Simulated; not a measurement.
# YPb2, r2SCAN: a self-consistent calculation at fixed positions

Program: an electronic-structure code (development build), plane waves with its own PAW datasets. The cell is a known structure type with other elements put in, at an estimated volume. It was generated, and needn't be a real material.

## Input

Lengths are in Å, energies in eV and positions fractional. Keys for the starting density, mixing and convergence are left out.

```yaml
crystal:
  lattice:
    - [5.016136, 0.0, 0.0]
    - [-2.508068, 4.344104, 0.0]
    - [0.0, 0.0, 3.717681]
  atoms:
    - { symbol: "Y", position: [0.0, 0.0, 0.0] }
    - { symbol: Pb, position: [0.3333, 0.6667, 0.5] }
    - { symbol: Pb, position: [0.6666, 0.3333, 0.5] }
kpoints:
  mp_grid: { grid: [4, 4, 5], shift: [0.0, 0.0, 0.0] }
magnetization:
  spin_polarized: false
scf:
  occupations: { method: fermi_dirac, width: 0.0477 }
  lower_state_search: "off"
hamiltonian:
  pseudopotentials: { kind: paw }
  xc: r2scan
basis:
  ecutwfc: 500
```

## Result

- Free energy: -27701.8325 eV per cell, -9233.9442 eV per atom (its zero depends on the PAW datasets)
- Energy extrapolated to zero smearing: -27701.8294 eV per cell
- Valence electrons: 39
- k-points at the start of the run: 21
- Spin: not polarised

Electrons near each atom are the smooth valence density's integral over a sphere (radii in Å: Y 1.40, Pb 1.40). The spheres may overlap, only waves up to 11 Å⁻¹ are summed, and the values aren't ionic charges.

| Atom | Electrons |
|---|---|
| Y 1 | 8.80 |
| Pb 2 | 12.23 |
| Pb 3 | 12.23 |

Long-wave Fourier components of the smooth valence density, as its integral over the cell times exp(-iG·r), in electrons:

| h k l | d, Å | Re | Im |
|---|---|---|---|
| 0 1 0 | 4.344 | -2.84 | 0.00 |
| 1 0 0 | 4.344 | -2.84 | 0.00 |
| 1 -1 0 | 4.344 | -2.84 | 0.00 |
| 0 0 1 | 3.718 | -11.9 | 0.00 |
| 0 1 1 | 2.825 | 11.8 | 0.00 |
| 0 1 -1 | 2.825 | 11.8 | 0.00 |
| 1 0 1 | 2.825 | 11.8 | 0.00 |
| 1 0 -1 | 2.825 | 11.8 | 0.00 |
| 1 -1 1 | 2.825 | 11.8 | 0.00 |
| 1 -1 -1 | 2.825 | 11.8 | 0.00 |
| 1 1 0 | 2.508 | 16.3 | 0.00 |
| 1 -2 0 | 2.508 | 16.3 | 0.00 |
| 2 -1 0 | 2.508 | 16.3 | 0.01 |
| 0 2 0 | 2.172 | -1.55 | 0.00 |

This state isn't known to be the ground state.
